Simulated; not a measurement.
# La2Rh4, PBE: a self-consistent calculation at fixed positions

Program: an electronic-structure code (development build), plane waves with its own PAW datasets. The cell is a known structure type with other elements put in, at an estimated volume. It was generated, and needn't be a real material.

## Input

Lengths are in Å, energies in eV and positions fractional. Keys for the starting density, mixing and convergence are left out.

```yaml
crystal:
  lattice:
    - [0.0, 3.99624, 3.99624]
    - [3.99624, 0.0, 3.99624]
    - [3.99624, 3.99624, 0.0]
  atoms:
    - { symbol: La, position: [0.0, 0.0, 0.0] }
    - { symbol: La, position: [0.25, 0.25, 0.25] }
    - { symbol: Rh, position: [0.625, 0.625, 0.625] }
    - { symbol: Rh, position: [0.125, 0.625, 0.625] }
    - { symbol: Rh, position: [0.625, 0.625, 0.125] }
    - { symbol: Rh, position: [0.625, 0.125, 0.625] }
kpoints:
  mp_grid: { grid: [4, 4, 4], shift: [0.0, 0.0, 0.0] }
magnetization:
  spin_polarized: false
scf:
  occupations: { method: fermi_dirac }
  lower_state_search: "off"
hamiltonian:
  pseudopotentials: { kind: paw }
  xc: pbe
basis:
  ecutwfc: 420
```

## Result

- Free energy: -38115.2425 eV per cell, -6352.5404 eV per atom (its zero depends on the PAW datasets)
- Energy extrapolated to zero smearing: -38115.1523 eV per cell
- Valence electrons: 90
- k-points at the start of the run: 8
- Spin: not polarised

Electrons near each atom are the smooth valence density's integral over a sphere (radii in Å: La 1.40, Rh 1.40). The spheres may overlap, only waves up to 11 Å⁻¹ are summed, and the values aren't ionic charges.

| Atom | Electrons |
|---|---|
| La 1 | 8.23 |
| La 2 | 8.23 |
| Rh 3 | 16.10 |
| Rh 4 | 16.10 |
| Rh 5 | 16.10 |
| Rh 6 | 16.10 |

Long-wave Fourier components of the smooth valence density, as its integral over the cell times exp(-iG·r), in electrons:

| h k l | d, Å | Re | Im |
|---|---|---|---|
| 0 1 0 | 4.614 | -12.8 | 12.8 |
| 1 0 0 | 4.614 | -12.8 | 12.8 |
| 1 1 1 | 4.614 | -12.8 | -12.8 |
| 0 0 1 | 4.614 | -12.8 | 12.8 |
| 1 1 2 | 2.826 | 7.02 | 0.00 |
| 1 2 1 | 2.826 | 7.02 | 0.00 |
| 1 -1 0 | 2.826 | 7.02 | 0.00 |
| 2 1 1 | 2.826 | 7.02 | 0.00 |
| 0 1 -1 | 2.826 | 7.02 | 0.00 |
| 1 0 -1 | 2.826 | 7.02 | 0.00 |
| 1 2 2 | 2.410 | 14.7 | -14.7 |
| 2 1 2 | 2.410 | 14.7 | -14.7 |
| 0 2 1 | 2.410 | 14.7 | 14.7 |
| 1 2 0 | 2.410 | 14.7 | 14.7 |

This state isn't known to be the ground state.
